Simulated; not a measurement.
# Ir2Au2Sb2, PBE: a self-consistent calculation at fixed positions

Program: an electronic-structure code (development build), plane waves with its own PAW datasets. The cell is a known structure type with other elements put in, at an estimated volume. It was generated, and needn't be a real material.

## Input

Lengths are in Å, energies in eV and positions fractional. Keys for the starting density, mixing and convergence are left out.

```yaml
crystal:
  lattice:
    - [4.246745, 0.0, 0.0]
    - [-2.123372, 3.677793, 0.0]
    - [0.0, 0.0, 7.766822]
  atoms:
    - { symbol: Ir, position: [0.0, 0.0, 0.0096] }
    - { symbol: Ir, position: [0.0, 0.0, 0.5096] }
    - { symbol: Au, position: [0.3333, 0.6667, 0.25] }
    - { symbol: Au, position: [0.6666, 0.3333, 0.75] }
    - { symbol: Sb, position: [0.3333, 0.6667, 0.7773] }
    - { symbol: Sb, position: [0.6666, 0.3333, 0.2773] }
kpoints:
  mp_grid: { grid: [5, 5, 3], shift: [0.0, 0.0, 0.5] }
magnetization:
  spin_polarized: false
scf:
  occupations: { method: fermi_dirac, width: 0.0441 }
  lower_state_search: "off"
hamiltonian:
  pseudopotentials: { kind: paw }
  xc: pbe
basis:
  ecutwfc: 420
```

## Result

- Free energy: -63132.4852 eV per cell, -10522.0809 eV per atom (its zero depends on the PAW datasets)
- Energy extrapolated to zero smearing: -63132.4707 eV per cell
- Valence electrons: 102
- k-points at the start of the run: 24
- Spin: not polarised

Electrons near each atom are the smooth valence density's integral over a sphere (radii in Å: Ir 1.40, Au 1.40, Sb 1.40). The spheres may overlap, only waves up to 11 Å⁻¹ are summed, and the values aren't ionic charges.

| Atom | Electrons |
|---|---|
| Ir 1 | 15.62 |
| Ir 2 | 15.62 |
| Au 3 | 18.15 |
| Au 4 | 18.15 |
| Sb 5 | 13.37 |
| Sb 6 | 13.37 |

Long-wave Fourier components of the smooth valence density, as its integral over the cell times exp(-iG·r), in electrons:

| h k l | d, Å | Re | Im |
|---|---|---|---|
| 0 0 2 | 3.883 | -23.5 | 4.17 |
| 0 1 0 | 3.678 | -0.22 | 0.00 |
| 1 0 0 | 3.678 | -0.24 | -0.01 |
| 1 -1 0 | 3.678 | -0.24 | -0.01 |
| 0 1 1 | 3.324 | 5.69 | 2.81 |
| 0 1 -1 | 3.324 | -5.69 | 2.81 |
| 1 0 1 | 3.324 | -5.68 | -2.81 |
| 1 0 -1 | 3.324 | 5.69 | -2.81 |
| 1 -1 1 | 3.324 | 5.68 | 2.81 |
| 1 -1 -1 | 3.324 | -5.69 | 2.81 |
| 0 1 2 | 2.670 | 35.3 | -4.78 |
| 0 1 -2 | 2.670 | 35.3 | 4.78 |
| 1 0 2 | 2.670 | 35.3 | -4.78 |
| 1 0 -2 | 2.670 | 35.3 | 4.79 |

This state isn't known to be the ground state.
